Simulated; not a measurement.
# PtGa2, a composed functional: a self-consistent calculation at fixed positions

Program: an electronic-structure code (development build), plane waves with its own PAW datasets. The cell is a known structure type with other elements put in, then strained and with its atoms displaced. It was generated, and needn't be a real material.

## Input

Lengths are in Å, energies in eV and positions fractional. Keys for the starting density, mixing and convergence are left out.

```yaml
crystal:
  lattice:
    - [4.208843, -0.003557, -0.064136]
    - [-0.003557, 4.200322, 0.031526]
    - [-0.04225, 0.020768, 2.799354]
  atoms:
    - { symbol: Pt, position: [0.068501, 0.017061, 0.054916] }
    - { symbol: Ga, position: [0.934376, 0.57407, 0.55928] }
    - { symbol: Ga, position: [0.571922, 0.023783, 0.496199] }
kpoints:
  mp_grid: { grid: [3, 3, 5], shift: [0, 0, 0] }
magnetization:
  spin_polarized: false
scf:
  occupations: { method: fermi_dirac }
hamiltonian:
  pseudopotentials: { kind: paw }
  xc:
    exchange: hjs_pbesol
    correlation: pbesol
    exx: { coeff: 0.276, omega: 0.233 }
basis:
  ecutwfc: 420
```

## Result

The hybrid ran on the mesh above. Its free energy and density were then corrected to a 4×4×6 mesh, by adding the change that a PBEsol run showed between the two meshes.

- Free energy: -19938.6882 eV per cell, -6646.2294 eV per atom (its zero depends on the PAW datasets)
- Valence electrons: 44
- k-points at the start of the run: 23
- Spin: not polarised

Electrons near each atom are the smooth valence density's integral over a sphere (radii in Å: Pt 1.40, Ga 1.40). The spheres may overlap, only waves up to 11 Å⁻¹ are summed, and the values aren't ionic charges.

| Atom | Electrons |
|---|---|
| Pt 1 | 17.47 |
| Ga 2 | 12.38 |
| Ga 3 | 12.40 |

Long-wave Fourier components of the smooth valence density, as its integral over the cell times exp(-iG·r), in electrons:

| h k l | d, Å | Re | Im |
|---|---|---|---|
| 1 0 0 | 4.207 | 12.7 | 3.07 |
| 0 1 0 | 4.200 | 14.7 | 1.72 |
| 1 -1 0 | 2.974 | -4.10 | -7.72 |
| 1 1 0 | 2.970 | -7.13 | 0.08 |
| 0 0 1 | 2.798 | -7.17 | -0.53 |
| 1 0 -1 | 2.363 | 9.68 | -9.86 |
| 0 1 1 | 2.345 | 4.81 | -8.40 |
| 0 1 -1 | 2.313 | 7.82 | 2.53 |
| 1 0 1 | 2.298 | 4.96 | -9.09 |
| 2 0 0 | 2.104 | 13.8 | -5.45 |
| 0 2 0 | 2.100 | 17.9 | -9.30 |
| 1 -1 -1 | 2.071 | 15.7 | 4.63 |
| 1 1 -1 | 2.048 | 18.9 | -3.13 |
| 1 1 1 | 2.026 | 16.4 | -11.7 |

This state isn't known to be the ground state.
